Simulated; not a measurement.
# Ru4In4, r2SCAN: a self-consistent calculation at fixed positions

Program: an electronic-structure code (development build), plane waves with its own PAW datasets. The cell is a known structure type with other elements put in, at an estimated volume. It was generated, and needn't be a real material.

## Input

Lengths are in Å, energies in eV and positions fractional. Keys for the starting density, mixing and convergence are left out.

```yaml
crystal:
  lattice:
    - [5.82493417, 0.0, 0.0]
    - [0.0, 3.61791276, 0.0]
    - [0.0, 0.0, 6.42972821]
  atoms:
    - { symbol: Ru, position: [0.0053, 0.25, 0.2037] }
    - { symbol: Ru, position: [0.4947, 0.75, 0.7037] }
    - { symbol: Ru, position: [0.5053, 0.25, 0.2963] }
    - { symbol: Ru, position: [0.9947, 0.75, 0.7963] }
    - { symbol: In, position: [0.1992, 0.25, 0.5808] }
    - { symbol: In, position: [0.3008, 0.75, 0.0808] }
    - { symbol: In, position: [0.6992, 0.25, 0.9192] }
    - { symbol: In, position: [0.8008, 0.75, 0.4192] }
kpoints:
  mp_grid: { grid: [3, 5, 3], shift: [0.0, 0.0, 0.5] }
magnetization:
  spin_polarized: false
scf:
  occupations: { method: fermi_dirac, width: 0.0421 }
  lower_state_search: "off"
hamiltonian:
  pseudopotentials: { kind: paw }
  xc: r2scan
basis:
  ecutwfc: 500
```

## Result

- Free energy: -46005.3717 eV per cell, -5750.6715 eV per atom (its zero depends on the PAW datasets)
- Energy extrapolated to zero smearing: -46005.3355 eV per cell
- Valence electrons: 116
- k-points at the start of the run: 12
- Spin: not polarised

Electrons near each atom are the smooth valence density's integral over a sphere (radii in Å: Ru 1.40, In 1.40). The spheres may overlap, only waves up to 11 Å⁻¹ are summed, and the values aren't ionic charges.

| Atom | Electrons |
|---|---|
| Ru 1 | 15.34 |
| Ru 2 | 15.34 |
| Ru 3 | 15.34 |
| Ru 4 | 15.34 |
| In 5 | 11.93 |
| In 6 | 11.93 |
| In 7 | 11.93 |
| In 8 | 11.93 |

Long-wave Fourier components of the smooth valence density, as its integral over the cell times exp(-iG·r), in electrons:

| h k l | d, Å | Re | Im |
|---|---|---|---|
| 1 0 1 | 4.317 | 3.60 | 0.00 |
| 1 0 -1 | 4.317 | 3.60 | 0.00 |
| 0 0 2 | 3.215 | -17.6 | 0.00 |
| 0 1 1 | 3.153 | -23.5 | 0.00 |
| 0 1 -1 | 3.153 | 23.5 | 0.00 |
| 2 0 0 | 2.913 | 13.9 | 0.00 |
| 1 0 2 | 2.815 | -23.6 | 0.00 |
| 1 0 -2 | 2.815 | 23.6 | 0.00 |
| 1 1 1 | 2.773 | 23.0 | 0.00 |
| 1 1 -1 | 2.773 | 23.0 | 0.00 |
| 1 -1 1 | 2.773 | -23.0 | 0.00 |
| 1 -1 -1 | 2.773 | -23.0 | 0.00 |
| 2 0 1 | 2.653 | 5.67 | 0.00 |
| 2 0 -1 | 2.653 | -5.67 | 0.00 |

This state isn't known to be the ground state.
